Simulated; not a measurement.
# La3In, RPBE: a self-consistent calculation at fixed positions

Program: an electronic-structure code (development build), plane waves with its own PAW datasets. The cell is strained, with displaced atoms. It was generated, and needn't be a real material.

## Input

Lengths are in Å, energies in eV and positions fractional. Keys for the starting density, mixing and convergence are left out.

```yaml
crystal:
  lattice:
    - [5.006369, 0.125962, 0.154554]
    - [0.125962, 4.960731, -0.135776]
    - [0.154554, -0.135776, 5.034801]
  atoms:
    - { symbol: La, position: [0.019906, 0.503911, 0.514368] }
    - { symbol: La, position: [0.522549, 0.006876, 0.477565] }
    - { symbol: La, position: [0.465617, 0.468694, 0.989872] }
    - { symbol: In, position: [0.045063, 0.968127, 0.983783] }
kpoints:
  mp_grid: { grid: [4, 4, 4], shift: [0.5, 0.5, 0.0] }
magnetization:
  spin_polarized: false
scf:
  occupations: { method: fermi_dirac }
  lower_state_search: "off"
hamiltonian:
  pseudopotentials: { kind: paw }
  xc: rpbe
basis:
  ecutwfc: 420
```

## Result

- Free energy: -24386.3210 eV per cell, -6096.5803 eV per atom (its zero depends on the PAW datasets)
- Energy extrapolated to zero smearing: -24386.2444 eV per cell
- Valence electrons: 46
- k-points at the start of the run: 32
- Spin: not polarised

Electrons near each atom are the smooth valence density's integral over a sphere (radii in Å: La 1.40, In 1.40). The spheres may overlap, only waves up to 11 Å⁻¹ are summed, and the values aren't ionic charges.

| Atom | Electrons |
|---|---|
| La 1 | 8.34 |
| La 2 | 8.33 |
| La 3 | 8.36 |
| In 4 | 11.54 |

Long-wave Fourier components of the smooth valence density, as its integral over the cell times exp(-iG·r), in electrons:

| h k l | d, Å | Re | Im |
|---|---|---|---|
| 0 0 1 | 5.022 | 3.17 | 1.18 |
| 1 0 0 | 4.994 | 2.90 | -4.43 |
| 0 1 0 | 4.950 | 3.06 | 0.52 |
| 1 0 1 | 3.659 | 3.75 | -1.93 |
| 0 1 -1 | 3.630 | 3.65 | 1.48 |
| 1 1 0 | 3.613 | 3.23 | 3.13 |
| 1 0 -1 | 3.433 | 2.87 | -5.09 |
| 0 1 1 | 3.429 | 3.38 | 0.26 |
| 1 -1 0 | 3.426 | 2.70 | -2.87 |
| 1 -1 1 | 2.946 | 18.3 | -3.02 |
| 1 1 1 | 2.939 | 18.3 | 0.82 |
| 1 1 -1 | 2.926 | 18.2 | -1.52 |
| 1 -1 -1 | 2.727 | 15.5 | -4.74 |
| 0 0 2 | 2.511 | 14.3 | 1.90 |

This state isn't known to be the ground state.
